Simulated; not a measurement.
# MgCoNa2Sb2, a composed functional: a self-consistent calculation at fixed positions

Program: an electronic-structure code (development build), plane waves with its own PAW datasets. The cell is a crystal's, with a point defect. It was generated, and needn't be a real material.

## Input

Lengths are in Å, energies in eV and positions fractional. Keys for the starting density, mixing and convergence are left out.

```yaml
crystal:
  lattice:
    - [4.692827, -0.036955, -0.0249]
    - [-0.036955, 4.68576, -0.083809]
    - [-0.040885, -0.137611, 7.596661]
  atoms:
    - { symbol: Mg, position: [0.939928, 0.987111, 0.003602] }
    - { symbol: Co, position: [0.435941, 0.501756, 0.000183] }
    - { symbol: Na, position: [0.475048, 0.986991, 0.659926] }
    - { symbol: Na, position: [0.986569, 0.480919, 0.330819] }
    - { symbol: Sb, position: [0.488747, 0.019983, 0.22312] }
    - { symbol: Sb, position: [0.000426, 0.492774, 0.814262] }
kpoints:
  mp_grid: { grid: [4, 4, 3], shift: [0.0, 0.5, 0.5] }
magnetization:
  spin_polarized: false
scf:
  occupations: { method: fermi_dirac }
  lower_state_search: "off"
hamiltonian:
  pseudopotentials: { kind: paw }
  xc: { exchange: r2scan, correlation: pbe }
basis:
  ecutwfc: 500
```

## Result

- Free energy: -23032.7169 eV per cell, -3838.7861 eV per atom (its zero depends on the PAW datasets)
- Energy extrapolated to zero smearing: -23032.6386 eV per cell
- Valence electrons: 75
- k-points at the start of the run: 24
- Spin: not polarised

Electrons near each atom are the smooth valence density's integral over a sphere (radii in Å: Mg 1.40, Co 1.39, Na 1.40, Sb 1.40). The spheres may overlap, only waves up to 11 Å⁻¹ are summed, and the values aren't ionic charges.

| Atom | Electrons |
|---|---|
| Mg 1 | 8.93 |
| Co 2 | 16.25 |
| Na 3 | 8.15 |
| Na 4 | 8.17 |
| Sb 5 | 13.12 |
| Sb 6 | 13.21 |

Long-wave Fourier components of the smooth valence density, as its integral over the cell times exp(-iG·r), in electrons:

| h k l | d, Å | Re | Im |
|---|---|---|---|
| 0 0 1 | 7.593 | 24.5 | -1.41 |
| 1 0 0 | 4.692 | -5.85 | -4.19 |
| 0 1 0 | 4.683 | -6.60 | -1.50 |
| 0 1 -1 | 4.052 | -7.08 | 9.03 |
| 1 0 -1 | 4.011 | -3.73 | -10.7 |
| 1 0 1 | 3.972 | -2.09 | 5.64 |
| 0 1 1 | 3.923 | -11.3 | -7.75 |
| 0 0 2 | 3.796 | -2.59 | 3.36 |
| 1 -1 0 | 3.342 | -13.8 | 5.82 |
| 1 1 0 | 3.288 | -13.8 | 5.41 |
| 1 -1 1 | 3.079 | 18.9 | 7.77 |
| 1 1 -1 | 3.055 | 18.6 | 8.82 |
| 1 -1 -1 | 3.038 | 21.6 | 6.76 |
| 0 1 -2 | 3.003 | -8.17 | 23.4 |

This state isn't known to be the ground state.
